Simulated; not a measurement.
# Hg2Na6S4, r2SCAN: a self-consistent calculation at fixed positions

Program: an electronic-structure code (development build), plane waves with its own PAW datasets. The cell is a known structure type with other elements put in, at an estimated volume, with no exact symmetry. It was generated, and needn't be a real material.

## Input

Lengths are in Å, energies in eV and positions fractional. Keys for the starting density, mixing and convergence are left out.

```yaml
crystal:
  lattice:
    - [-0.02194418, 0.0213859, 7.04930072]
    - [6.54209853, 0.00708732, -0.02030159]
    - [3.28900891, 6.42230343, -3.51529315]
  atoms:
    - { symbol: Hg, position: [0.005378, 0.006506, 0.995929] }
    - { symbol: Hg, position: [0.505196, 0.02011, 0.993515] }
    - { symbol: Na, position: [0.270732, 0.52021, 0.986545] }
    - { symbol: Na, position: [0.782928, 0.502262, 0.004435] }
    - { symbol: S, position: [0.110069, 0.155061, 0.243247] }
    - { symbol: S, position: [0.849736, 0.83336, 0.746236] }
    - { symbol: S, position: [0.364151, 0.391257, 0.735275] }
    - { symbol: S, position: [0.657236, 0.579472, 0.256927] }
    - { symbol: Na, position: [0.45923, 0.788251, 0.434312] }
    - { symbol: Na, position: [0.982827, 0.238652, 0.508994] }
    - { symbol: Na, position: [0.556134, 0.205466, 0.539383] }
    - { symbol: Na, position: [0.955089, 0.769038, 0.48153] }
kpoints:
  mp_grid: { grid: [3, 3, 3], shift: [0.5, 0.5, 0.0] }
magnetization:
  spin_polarized: false
scf:
  occupations: { method: gaussian, width: 0.0352 }
  lower_state_search: "off"
hamiltonian:
  pseudopotentials: { kind: paw }
  xc: r2scan
total_charge: 2
basis:
  ecutwfc: 500
```

## Result

- Free energy: -40231.5528 eV per cell, -3352.6294 eV per atom (its zero depends on the PAW datasets)
- Energy extrapolated to zero smearing: -40231.5528 eV per cell
- Valence electrons: 116
- k-points at the start of the run: 14
- Spin: not polarised

Electrons near each atom are the smooth valence density's integral over a sphere (radii in Å: Hg 1.40, Na 1.40, S 1.32). The spheres may overlap, only waves up to 11 Å⁻¹ are summed, and the values aren't ionic charges.

| Atom | Electrons |
|---|---|
| Hg 1 | 18.50 |
| Hg 2 | 18.53 |
| Na 3 | 8.22 |
| Na 4 | 8.36 |
| S 5 | 5.25 |
| S 6 | 5.26 |
| S 7 | 5.28 |
| S 8 | 5.21 |
| Na 9 | 8.19 |
| Na 10 | 8.25 |
| Na 11 | 8.24 |
| Na 12 | 8.23 |

Long-wave Fourier components of the smooth valence density, as its integral over the cell times exp(-iG·r), in electrons:

| h k l | d, Å | Re | Im |
|---|---|---|---|
| 0 0 1 | 6.429 | 19.6 | -0.14 |
| 1 0 0 | 6.197 | 1.78 | 5.11 |
| 1 0 -1 | 6.165 | -0.38 | -3.07 |
| 0 1 1 | 5.836 | 17.2 | -0.78 |
| 0 1 0 | 5.826 | 21.1 | -2.27 |
| 1 -1 -1 | 4.810 | 2.19 | -2.39 |
| 1 1 0 | 4.780 | -0.54 | 0.92 |
| 1 -1 0 | 3.856 | 8.03 | -0.58 |
| 1 -1 -2 | 3.847 | -13.0 | 0.13 |
| 1 1 1 | 3.847 | -19.3 | -0.78 |
| 1 1 -1 | 3.826 | 18.6 | 1.45 |
| 1 0 1 | 3.672 | -0.04 | -4.25 |
| 1 0 -2 | 3.652 | 0.24 | 4.54 |
| 0 1 2 | 3.589 | 8.74 | -1.13 |

This state isn't known to be the ground state.
